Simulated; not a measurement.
# Ge4Hf2, PBE: a self-consistent calculation at fixed positions

Program: an electronic-structure code (development build), plane waves with its own PAW datasets. The cell is a known structure type with other elements put in, at an estimated volume. It was generated, and needn't be a real material.

## Input

Lengths are in Å, energies in eV and positions fractional. Keys for the starting density, mixing and convergence are left out.

```yaml
crystal:
  lattice:
    - [3.907265, 0.0, 0.0]
    - [1.953632, -7.720593, 0.0]
    - [0.0, 0.0, -3.877671]
  atoms:
    - { symbol: Ge, position: [0.75, 0.5, 0.75] }
    - { symbol: Ge, position: [0.25, 0.5, 0.25] }
    - { symbol: Hf, position: [0.106, 0.788, 0.75] }
    - { symbol: Hf, position: [0.894, 0.212, 0.25] }
    - { symbol: Ge, position: [0.441, 0.118, 0.75] }
    - { symbol: Ge, position: [0.559, 0.882, 0.25] }
kpoints:
  mp_grid: { grid: [5, 3, 5], shift: [0.5, 0.5, 0.0] }
magnetization:
  spin_polarized: false
scf:
  occupations: { method: fermi_dirac }
  lower_state_search: "off"
hamiltonian:
  pseudopotentials: { kind: paw }
  xc: pbe
basis:
  ecutwfc: 420
```

## Result

- Free energy: -48625.2947 eV per cell, -8104.2158 eV per atom (its zero depends on the PAW datasets)
- Energy extrapolated to zero smearing: -48625.2653 eV per cell
- Valence electrons: 108
- k-points at the start of the run: 24
- Spin: not polarised

Electrons near each atom are the smooth valence density's integral over a sphere (radii in Å: Ge 1.40, Hf 1.40). The spheres may overlap, only waves up to 11 Å⁻¹ are summed, and the values aren't ionic charges.

| Atom | Electrons |
|---|---|
| Ge 1 | 12.94 |
| Ge 2 | 12.94 |
| Hf 3 | 23.88 |
| Hf 4 | 23.88 |
| Ge 5 | 13.06 |
| Ge 6 | 13.06 |

Long-wave Fourier components of the smooth valence density, as its integral over the cell times exp(-iG·r), in electrons:

| h k l | d, Å | Re | Im |
|---|---|---|---|
| 0 1 0 | 7.721 | 4.53 | 0.00 |
| 0 2 0 | 3.860 | -11.7 | 0.00 |
| 1 1 0 | 3.788 | 10.9 | 0.00 |
| 1 0 0 | 3.788 | 10.9 | 0.00 |
| 0 1 1 | 3.465 | -22.6 | 0.00 |
| 0 1 -1 | 3.465 | 22.6 | 0.00 |
| 1 2 0 | 3.112 | -23.4 | 0.00 |
| 1 -1 0 | 3.112 | -23.4 | 0.00 |
| 0 2 1 | 2.736 | 3.40 | 0.00 |
| 0 2 -1 | 2.736 | -3.40 | 0.00 |
| 1 0 1 | 2.710 | 8.30 | 0.00 |
| 1 0 -1 | 2.710 | -8.30 | 0.00 |
| 1 1 1 | 2.710 | -8.30 | 0.00 |
| 1 1 -1 | 2.710 | 8.30 | 0.00 |

This state isn't known to be the ground state.
